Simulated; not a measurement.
# Ta4O10, r2SCAN: a self-consistent calculation at fixed positions

Program: an electronic-structure code (development build), plane waves with its own PAW datasets. The cell is strained, with displaced atoms. It was generated, and needn't be a real material.

## Input

Lengths are in Å, energies in eV and positions fractional. Keys for the starting density, mixing and convergence are left out.

```yaml
crystal:
  lattice:
    - [6.5359738, 2.44637931, 0.09379714]
    - [6.52246104, -2.41078488, 0.11521044]
    - [1.30346898, 0.02742625, -5.44432943]
  atoms:
    - { symbol: Ta, position: [0.38712718, 0.89513132, 0.74295832] }
    - { symbol: Ta, position: [0.11421228, 0.61089038, 0.76634691] }
    - { symbol: Ta, position: [0.5979593, 0.11616618, 0.2598539] }
    - { symbol: Ta, position: [0.89764026, 0.38165115, 0.23237915] }
    - { symbol: O, position: [0.10049814, 0.89300085, 0.74132818] }
    - { symbol: O, position: [0.89329974, 0.11005579, 0.2586736] }
    - { symbol: O, position: [0.44916957, 0.33763139, 0.99083291] }
    - { symbol: O, position: [0.66819163, 0.55090246, 0.50415119] }
    - { symbol: O, position: [0.57852826, 0.64146108, 0.9850523] }
    - { symbol: O, position: [0.33836769, 0.43961388, 0.51127009] }
    - { symbol: O, position: [0.71623212, 0.87497132, 0.63972636] }
    - { symbol: O, position: [0.1241946, 0.27354479, 0.85190209] }
    - { symbol: O, position: [0.26329886, 0.13203714, 0.36751368] }
    - { symbol: O, position: [0.85005532, 0.73651008, 0.14493902] }
kpoints:
  mp_grid: { grid: [4, 4, 4], shift: [0.5, 0.0, 0.5] }
magnetization:
  spin_polarized: false
scf:
  occupations: { method: fermi_dirac }
  lower_state_search: "off"
hamiltonian:
  pseudopotentials: { kind: paw }
  xc: r2scan
basis:
  ecutwfc: 500
```

## Result

- Free energy: -45478.7544 eV per cell, -3248.4825 eV per atom (its zero depends on the PAW datasets)
- Energy extrapolated to zero smearing: -45478.7544 eV per cell
- Valence electrons: 112
- k-points at the start of the run: 32
- Spin: not polarised

Electrons near each atom are the smooth valence density's integral over a sphere (radii in Å: Ta 1.40, O 0.95). The spheres may overlap, only waves up to 11 Å⁻¹ are summed, and the values aren't ionic charges.

| Atom | Electrons |
|---|---|
| Ta 1 | 12.10 |
| Ta 2 | 12.22 |
| Ta 3 | 11.92 |
| Ta 4 | 12.09 |
| O 5 | 5.81 |
| O 6 | 5.79 |
| O 7 | 5.92 |
| O 8 | 5.87 |
| O 9 | 5.93 |
| O 10 | 5.96 |
| O 11 | 5.77 |
| O 12 | 5.84 |
| O 13 | 5.82 |
| O 14 | 5.82 |

Long-wave Fourier components of the smooth valence density, as its integral over the cell times exp(-iG·r), in electrons:

| h k l | d, Å | Re | Im |
|---|---|---|---|
| 1 1 0 | 6.374 | -10.9 | -0.84 |
| 0 0 1 | 5.464 | -0.20 | 1.69 |
| 1 1 1 | 4.681 | -0.47 | 0.42 |
| 1 0 0 | 4.544 | -1.52 | 0.49 |
| 0 1 0 | 4.534 | -1.46 | -1.67 |
| 1 1 -1 | 3.764 | 0.31 | -0.56 |
| 1 0 1 | 3.651 | 25.9 | 0.45 |
| 0 1 1 | 3.614 | -27.3 | -0.50 |
| 0 1 -1 | 3.377 | 18.8 | 0.97 |
| 1 0 -1 | 3.355 | -20.1 | 1.84 |
| 2 1 0 | 3.204 | 4.13 | -2.35 |
| 1 2 0 | 3.193 | 0.57 | -0.12 |
| 2 2 0 | 3.187 | -26.4 | 1.08 |
| 2 2 1 | 3.057 | -2.85 | -0.92 |

This state isn't known to be the ground state.
